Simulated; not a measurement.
# In5IrYb, r2SCAN: a self-consistent calculation at fixed positions

Program: an electronic-structure code (development build), plane waves with its own PAW datasets. The cell is strained, with displaced atoms. It was generated, and needn't be a real material.

## Input

Lengths are in Å, energies in eV and positions fractional. Keys for the starting density, mixing and convergence are left out.

```yaml
crystal:
  lattice:
    - [4.762626, 0.019679, 0.048948]
    - [0.019679, 4.726624, 0.011988]
    - [0.07843, 0.019209, 7.600676]
  atoms:
    - { symbol: In, position: [0.47126, 0.496891, 0.990652] }
    - { symbol: Ir, position: [0.051965, 0.993581, 0.505208] }
    - { symbol: In, position: [0.535311, 0.027176, 0.288778] }
    - { symbol: In, position: [0.000557, 0.49447, 0.274502] }
    - { symbol: In, position: [0.51936, 0.984859, 0.668184] }
    - { symbol: In, position: [0.000172, 0.504761, 0.719798] }
    - { symbol: Yb, position: [0.958471, 0.032733, 0.96992] }
kpoints:
  mp_grid: { grid: [4, 4, 3], shift: [0.5, 0.5, 0.5] }
magnetization:
  spin_polarized: false
scf:
  occupations: { method: fermi_dirac }
  lower_state_search: standard
hamiltonian:
  pseudopotentials: { kind: paw }
  xc: r2scan
basis:
  ecutwfc: 500
```

## Result

- Free energy: -53816.1038 eV per cell, -7688.0148 eV per atom (its zero depends on the PAW datasets)
- Energy extrapolated to zero smearing: -53816.0380 eV per cell
- Valence electrons: 106
- k-points at the start of the run: 24
- Spin: not polarised

Electrons near each atom are the smooth valence density's integral over a sphere (radii in Å: In 1.40, Ir 1.40, Yb 1.40). The spheres may overlap, only waves up to 11 Å⁻¹ are summed, and the values aren't ionic charges.

| Atom | Electrons |
|---|---|
| In 1 | 11.47 |
| Ir 2 | 15.93 |
| In 3 | 11.46 |
| In 4 | 11.41 |
| In 5 | 11.56 |
| In 6 | 11.49 |
| Yb 7 | 22.07 |

Long-wave Fourier components of the smooth valence density, as the integral over the cell of the density times exp(-iG·r), in electrons:

| h k l | d, Å | Re | Im |
|---|---|---|---|
| 0 0 1 | 7.599 | 5.37 | 4.16 |
| 1 0 0 | 4.762 | 22.8 | 2.38 |
| 0 1 0 | 4.726 | 23.0 | -4.57 |
| 1 0 1 | 4.073 | 0.63 | 10.3 |
| 0 1 1 | 4.022 | -9.50 | -2.00 |
| 0 1 -1 | 4.005 | -5.16 | -7.16 |
| 1 0 -1 | 3.998 | 0.10 | 2.17 |
| 0 0 2 | 3.800 | 8.75 | 3.01 |
| 1 1 0 | 3.368 | 3.63 | 2.88 |
| 1 -1 0 | 3.341 | 1.11 | 7.52 |
| 1 1 1 | 3.100 | 24.3 | 8.71 |
| 1 -1 1 | 3.071 | 18.9 | 15.9 |
| 1 1 -1 | 3.059 | 20.0 | 0.36 |
| 1 -1 -1 | 3.046 | 22.6 | 6.82 |

This state isn't known to be the ground state.
